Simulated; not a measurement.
# P6Cr2Ba2, PBE: a self-consistent calculation at fixed positions

Program: an electronic-structure code (development build), plane waves with its own PAW datasets. The cell is a known structure type with other elements put in, then strained and with its atoms displaced. It was generated, and needn't be a real material.

## Input

Lengths are in Å, energies in eV and positions fractional. Keys for the starting density, mixing and convergence are left out.

```yaml
crystal:
  lattice:
    - [-3.15907, 3.180904, 4.307566]
    - [3.085426, -3.2719, 4.320657]
    - [3.288798, 3.401628, -4.37622]
  atoms:
    - { symbol: P, position: [0.750073, 0.248613, 0.503584] }
    - { symbol: P, position: [0.246692, 0.743586, 0.505021] }
    - { symbol: Cr, position: [0.496596, 0.999187, 0.49845] }
    - { symbol: Cr, position: [0.013597, 0.503452, 0.508617] }
    - { symbol: Ba, position: [0.253966, 0.265679, 0.008167] }
    - { symbol: Ba, position: [0.74854, 0.746559, 0.997258] }
    - { symbol: P, position: [0.736461, 0.23104, 0.966278] }
    - { symbol: P, position: [0.226014, 0.261423, 0.499054] }
    - { symbol: P, position: [0.266047, 0.769239, 0.039758] }
    - { symbol: P, position: [0.76416, 0.717259, 0.47503] }
kpoints:
  mp_grid: { grid: [4, 4, 4], shift: [0.5, 0.5, 0.0] }
magnetization:
  spin_polarized: false
scf:
  occupations: { method: fermi_dirac }
  lower_state_search: "off"
hamiltonian:
  pseudopotentials: { kind: paw }
  xc: pbe
basis:
  ecutwfc: 420
```

## Result

- Free energy: -23189.9062 eV per cell, -2318.9906 eV per atom (its zero depends on the PAW datasets)
- Energy extrapolated to zero smearing: -23189.7811 eV per cell
- Valence electrons: 78
- k-points at the start of the run: 32
- Spin: not polarised

Electrons near each atom are the smooth valence density's integral over a sphere (radii in Å: P 1.39, Cr 1.40, Ba 1.40). The spheres may overlap, only waves up to 11 Å⁻¹ are summed, and the values aren't ionic charges.

| Atom | Electrons |
|---|---|
| P 1 | 4.73 |
| P 2 | 4.86 |
| Cr 3 | 14.34 |
| Cr 4 | 14.62 |
| Ba 5 | 7.50 |
| Ba 6 | 7.49 |
| P 7 | 4.59 |
| P 8 | 4.80 |
| P 9 | 4.65 |
| P 10 | 4.70 |

Long-wave Fourier components of the smooth valence density, as its integral over the cell times exp(-iG·r), in electrons:

| h k l | d, Å | Re | Im |
|---|---|---|---|
| 0 1 -1 | 5.283 | -0.55 | 0.43 |
| 1 0 0 | 5.179 | 0.00 | -1.23 |
| 1 0 -1 | 5.165 | -0.28 | 0.60 |
| 0 1 0 | 5.084 | -1.05 | 0.28 |
| 0 0 1 | 4.670 | -17.7 | -0.17 |
| 1 -1 0 | 4.487 | -17.8 | 0.84 |
| 1 1 -1 | 4.313 | 17.5 | -0.29 |
| 1 -1 1 | 3.289 | 23.8 | -1.07 |
| 1 1 -2 | 3.211 | -23.4 | 0.78 |
| 1 -1 -1 | 3.185 | 23.4 | 0.78 |
| 1 1 0 | 3.127 | -22.8 | 0.87 |
| 0 2 -1 | 3.113 | -22.8 | 0.78 |
| 2 0 -1 | 3.106 | -22.8 | 0.92 |
| 0 1 -2 | 2.832 | -1.10 | -1.00 |

This state isn't known to be the ground state.
